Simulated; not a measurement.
# Ti4Fe8, PBE: a self-consistent calculation at fixed positions

Program: an electronic-structure code (development build), plane waves with its own PAW datasets. The cell is strained, with displaced atoms. It was generated, and needn't be a real material.

## Input

Lengths are in Å, energies in eV and positions fractional. Keys for the starting density, mixing and convergence are left out.

```yaml
crystal:
  lattice:
    - [2.395251, 4.137923, -0.080148]
    - [-2.314506, 4.091305, -0.084822]
    - [0.007619, -0.155239, 7.636249]
  atoms:
    - { symbol: Ti, position: [0.327215, 0.330862, 0.03976] }
    - { symbol: Ti, position: [0.638956, 0.681006, 0.577702] }
    - { symbol: Ti, position: [0.33402, 0.361955, 0.444792] }
    - { symbol: Ti, position: [0.693758, 0.669311, 0.936985] }
    - { symbol: Fe, position: [0.804912, 0.850181, 0.237292] }
    - { symbol: Fe, position: [0.171099, 0.6504, 0.751047] }
    - { symbol: Fe, position: [0.31596, 0.827714, 0.246272] }
    - { symbol: Fe, position: [0.180679, 0.167202, 0.759105] }
    - { symbol: Fe, position: [0.804044, 0.34065, 0.246449] }
    - { symbol: Fe, position: [0.6579, 0.187778, 0.751357] }
    - { symbol: Fe, position: [0.05026, 0.936916, 0.996163] }
    - { symbol: Fe, position: [0.013121, 0.986162, 0.502881] }
kpoints:
  mp_grid: { grid: [5, 5, 3], shift: [0.5, 0.5, 0.0] }
magnetization:
  spin_polarized: false
scf:
  occupations: { method: fermi_dirac }
  lower_state_search: "off"
hamiltonian:
  pseudopotentials: { kind: paw }
  xc: pbe
basis:
  ecutwfc: 420
```

## Result

- Free energy: -45844.8153 eV per cell, -3820.4013 eV per atom (its zero depends on the PAW datasets)
- Energy extrapolated to zero smearing: -45844.5118 eV per cell
- Valence electrons: 176
- k-points at the start of the run: 38
- Spin: not polarised

Electrons near each atom are the smooth valence density's integral over a sphere (radii in Å: Ti 1.40, Fe 1.40). The spheres may overlap, only waves up to 11 Å⁻¹ are summed, and the values aren't ionic charges.

| Atom | Electrons |
|---|---|
| Ti 1 | 11.19 |
| Ti 2 | 11.04 |
| Ti 3 | 11.02 |
| Ti 4 | 11.16 |
| Fe 5 | 16.24 |
| Fe 6 | 16.59 |
| Fe 7 | 16.36 |
| Fe 8 | 16.42 |
| Fe 9 | 16.16 |
| Fe 10 | 16.34 |
| Fe 11 | 16.51 |
| Fe 12 | 16.22 |

Long-wave Fourier components of the smooth valence density, as its integral over the cell times exp(-iG·r), in electrons:

| h k l | d, Å | Re | Im |
|---|---|---|---|
| 0 0 1 | 7.632 | 3.74 | 3.61 |
| 1 0 0 | 4.122 | 16.4 | -5.36 |
| 1 1 0 | 4.112 | 23.4 | 4.36 |
| 0 1 0 | 4.052 | 17.8 | 5.81 |
| 0 0 2 | 3.816 | -26.2 | -0.84 |
| 1 1 -1 | 3.682 | 6.23 | 5.52 |
| 1 0 -1 | 3.654 | -11.7 | -1.67 |
| 0 1 -1 | 3.612 | -12.1 | 5.62 |
| 1 0 1 | 3.600 | 16.2 | -1.06 |
| 1 1 1 | 3.560 | -14.8 | -3.18 |
| 0 1 1 | 3.546 | 13.0 | 0.22 |
| 1 1 -2 | 2.855 | 1.43 | 2.66 |
| 1 0 -2 | 2.825 | 1.51 | -8.35 |
| 0 1 -2 | 2.809 | -1.85 | 6.74 |

This state isn't known to be the ground state.
